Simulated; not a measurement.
# O4Ru2, ωPBEh: a self-consistent calculation at fixed positions

Program: an electronic-structure code (development build), plane waves with its own PAW datasets. The cell is a known structure type with other elements put in, then strained and with its atoms displaced. It was generated, and needn't be a real material.

## Input

Lengths are in Å, energies in eV and positions fractional. Keys for the starting density, mixing and convergence are left out.

```yaml
crystal:
  lattice:
    - [4.522336, 0.019435, -0.040241]
    - [0.019435, 4.336043, -0.01339]
    - [-0.0277, -0.009217, 3.140249]
  atoms:
    - { symbol: O, position: [0.347822, 0.24562, 0.010125] }
    - { symbol: O, position: [0.201374, 0.798567, 0.463256] }
    - { symbol: O, position: [0.718667, 0.677656, 0.961236] }
    - { symbol: O, position: [0.801579, 0.22786, 0.503823] }
    - { symbol: Ru, position: [0.98344, 0.959392, 0.05578] }
    - { symbol: Ru, position: [0.47083, 0.556056, 0.486435] }
kpoints:
  mp_grid: { grid: [3, 3, 4], shift: [0, 0, 0] }
magnetization:
  spin_polarized: false
scf:
  occupations: { method: gaussian, width: 0.1704 }
hamiltonian:
  pseudopotentials: { kind: paw }
  xc: wpbeh
basis:
  ecutwfc: 420
```

## Result

The hybrid ran on the mesh above. Its free energy and density were then corrected to a 4×4×6 mesh, by adding the change that a PBE run showed between the two meshes.

- Free energy: -14018.0059 eV per cell, -2336.3343 eV per atom (its zero depends on the PAW datasets)
- Valence electrons: 56
- k-points at the start of the run: 19
- Spin: not polarised

Electrons near each atom are the smooth valence density's integral over a sphere (radii in Å: O 0.95, Ru 1.40). The spheres may overlap, only waves up to 11 Å⁻¹ are summed, and the values aren't ionic charges.

| Atom | Electrons |
|---|---|
| O 1 | 5.63 |
| O 2 | 6.18 |
| O 3 | 5.90 |
| O 4 | 5.67 |
| Ru 5 | 16.26 |
| Ru 6 | 16.37 |

Long-wave Fourier components of the smooth valence density, as the integral over the cell of the density times exp(-iG·r), in electrons:

| h k l | d, Å | Re | Im |
|---|---|---|---|
| 1 0 0 | 4.522 | -0.68 | -0.06 |
| 0 1 0 | 4.336 | 0.53 | 6.28 |
| 1 1 0 | 3.143 | 20.4 | 0.78 |
| 0 0 1 | 3.140 | -0.53 | -4.36 |
| 1 -1 0 | 3.116 | 18.3 | -0.83 |
| 1 0 -1 | 2.601 | 12.2 | 5.16 |
| 1 0 1 | 2.558 | 8.16 | 0.30 |
| 0 1 -1 | 2.550 | 10.8 | 1.62 |
| 0 1 1 | 2.536 | 12.4 | -3.78 |
| 2 0 0 | 2.261 | 3.34 | 5.97 |
| 1 1 -1 | 2.240 | -14.3 | 7.95 |
| 1 -1 -1 | 2.221 | 12.7 | -5.43 |
| 1 1 1 | 2.203 | -11.3 | -0.08 |
| 1 -1 1 | 2.203 | 11.6 | -8.52 |

This state isn't known to be the ground state.
